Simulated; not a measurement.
# Sn2ZnNa6, LDA: a self-consistent calculation at fixed positions

Program: an electronic-structure code (development build), plane waves with its own PAW datasets. The cell is strained, with displaced atoms. It was generated, and needn't be a real material.

## Input

Lengths are in Å, energies in eV and positions fractional. Keys for the starting density, mixing and convergence are left out.

```yaml
crystal:
  lattice:
    - [0.019087, 5.570072, -0.004772]
    - [5.213732, -2.767465, -0.032178]
    - [1.419045, 0.012603, -9.502585]
  atoms:
    - { symbol: Sn, position: [0.139074, 0.275464, 0.727496] }
    - { symbol: Sn, position: [0.845442, 0.717311, 0.276244] }
    - { symbol: Zn, position: [0.010734, 0.009769, 0.027275] }
    - { symbol: Na, position: [0.445296, 0.926214, 0.700462] }
    - { symbol: Na, position: [0.52646, 0.079604, 0.304307] }
    - { symbol: Na, position: [0.309156, 0.537909, 0.119663] }
    - { symbol: Na, position: [0.657758, 0.376366, 0.884638] }
    - { symbol: Na, position: [0.139679, 0.327627, 0.387226] }
    - { symbol: Na, position: [0.779738, 0.577738, 0.61282] }
kpoints:
  mp_grid: { grid: [4, 4, 2], shift: [0.5, 0.5, 0.5] }
magnetization:
  spin_polarized: false
scf:
  occupations: { method: fermi_dirac }
  lower_state_search: "off"
hamiltonian:
  pseudopotentials: { kind: paw }
  xc: lda
basis:
  ecutwfc: 420
```

## Result

- Free energy: -23805.2975 eV per cell, -2645.0331 eV per atom (its zero depends on the PAW datasets)
- Energy extrapolated to zero smearing: -23805.2754 eV per cell
- Valence electrons: 94
- k-points at the start of the run: 16
- Spin: not polarised

Electrons near each atom are the smooth valence density's integral over a sphere (radii in Å: Sn 1.40, Zn 1.40, Na 1.40). The spheres may overlap, only waves up to 11 Å⁻¹ are summed, and the values aren't ionic charges.

| Atom | Electrons |
|---|---|
| Sn 1 | 12.21 |
| Sn 2 | 12.26 |
| Zn 3 | 11.02 |
| Na 4 | 8.24 |
| Na 5 | 8.23 |
| Na 6 | 8.27 |
| Na 7 | 8.27 |
| Na 8 | 8.26 |
| Na 9 | 8.27 |

Long-wave Fourier components of the smooth valence density, as its integral over the cell times exp(-iG·r), in electrons:

| h k l | d, Å | Re | Im |
|---|---|---|---|
| 0 0 1 | 9.493 | 1.46 | -1.97 |
| 0 1 0 | 5.161 | -3.70 | -7.85 |
| 1 0 0 | 4.915 | 8.32 | -0.46 |
| 1 -1 0 | 4.889 | 15.3 | -1.43 |
| 0 1 1 | 4.859 | 17.7 | -2.68 |
| 0 0 2 | 4.747 | -20.1 | -2.62 |
| 1 0 1 | 4.505 | 5.57 | -5.98 |
| 1 -1 -1 | 4.479 | 7.70 | 5.31 |
| 0 1 -1 | 4.266 | -7.49 | 0.67 |
| 1 0 -1 | 4.237 | 0.13 | 1.46 |
| 1 -1 1 | 4.225 | 8.56 | -3.79 |
| 0 1 2 | 3.798 | 13.9 | 0.48 |
| 1 0 2 | 3.550 | 2.06 | -1.14 |
| 1 -1 -2 | 3.534 | 1.49 | 4.80 |

This state isn't known to be the ground state.
